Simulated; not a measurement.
# GeCu2S4Sr, r2SCAN with spin-orbit coupling: a self-consistent calculation at fixed positions

Program: an electronic-structure code (development build), plane waves with its own PAW datasets. The cell is a known structure type with other elements put in, then strained and with its atoms displaced. It was generated, and needn't be a real material.

## Input

Lengths are in Å, energies in eV and positions fractional. Keys for the starting density, mixing and convergence are left out.

```yaml
crystal:
  lattice:
    - [-3.288405, 3.28837, 3.856843]
    - [3.284037, -3.290832, 3.85522]
    - [3.296419, 3.298846, -3.858941]
  atoms:
    - { symbol: Ge, position: [0.48787, 0.519532, 0.985525] }
    - { symbol: Cu, position: [0.770216, 0.258178, 0.491064] }
    - { symbol: Cu, position: [0.230267, 0.75806, 0.521176] }
    - { symbol: S, position: [0.540016, 0.544602, 0.365451] }
    - { symbol: S, position: [0.47498, 0.892921, 0.014268] }
    - { symbol: S, position: [0.175867, 0.101841, 0.642096] }
    - { symbol: S, position: [0.863054, 0.485876, 0.033813] }
    - { symbol: Sr, position: [0.033653, 0.05481, 0.030402] }
kpoints:
  mp_grid: { grid: [4, 4, 4], shift: [0.5, 0.5, 0.5] }
magnetization:
  noncollinear: true
  spin_orbit: true
scf:
  occupations: { method: fermi_dirac }
hamiltonian:
  pseudopotentials: { kind: paw_fr }
  xc: r2scan
basis:
  ecutwfc: 500
```

## Result

- Free energy: -24737.7242 eV per cell, -3092.2155 eV per atom (its zero depends on the PAW datasets)
- Energy extrapolated to zero smearing: -24737.7237 eV per cell
- Valence electrons: 86
- k-points at the start of the run: 32
- Spin: spinor wavefunctions, with every site's spin moment under 0.01 μB

Electrons near each atom are the smooth valence density's integral over a sphere (radii in Å: Ge 1.40, Cu 1.40, S 1.32, Sr 1.40). The spheres may overlap, only waves up to 11 Å⁻¹ are summed, and the values aren't ionic charges.

| Atom | Electrons |
|---|---|
| Ge 1 | 13.53 |
| Cu 2 | 18.23 |
| Cu 3 | 18.75 |
| S 4 | 5.48 |
| S 5 | 5.46 |
| S 6 | 5.62 |
| S 7 | 5.41 |
| Sr 8 | 7.99 |

Long-wave Fourier components of the smooth valence density, as the integral over the cell of the density times exp(-iG·r), in electrons:

| h k l | d, Å | Re | Im |
|---|---|---|---|
| 0 1 -1 | 5.010 | -4.84 | -2.11 |
| 1 0 -1 | 5.009 | -16.7 | -0.49 |
| 1 0 0 | 5.007 | -4.44 | -2.57 |
| 0 1 0 | 5.003 | -6.74 | -0.01 |
| 0 0 1 | 4.661 | -12.3 | -0.15 |
| 1 -1 0 | 4.650 | -13.9 | -1.18 |
| 1 1 -1 | 3.856 | -21.8 | -3.02 |
| 1 -1 1 | 3.294 | 37.3 | 3.63 |
| 1 -1 -1 | 3.290 | 34.9 | 4.99 |
| 1 1 -2 | 2.973 | 40.5 | -9.08 |
| 1 1 0 | 2.969 | 40.7 | -12.3 |
| 2 0 -1 | 2.969 | 41.4 | 9.02 |
| 0 2 -1 | 2.968 | 41.6 | 0.02 |
| 0 1 -2 | 2.755 | -8.52 | 7.53 |

This state isn't known to be the ground state.
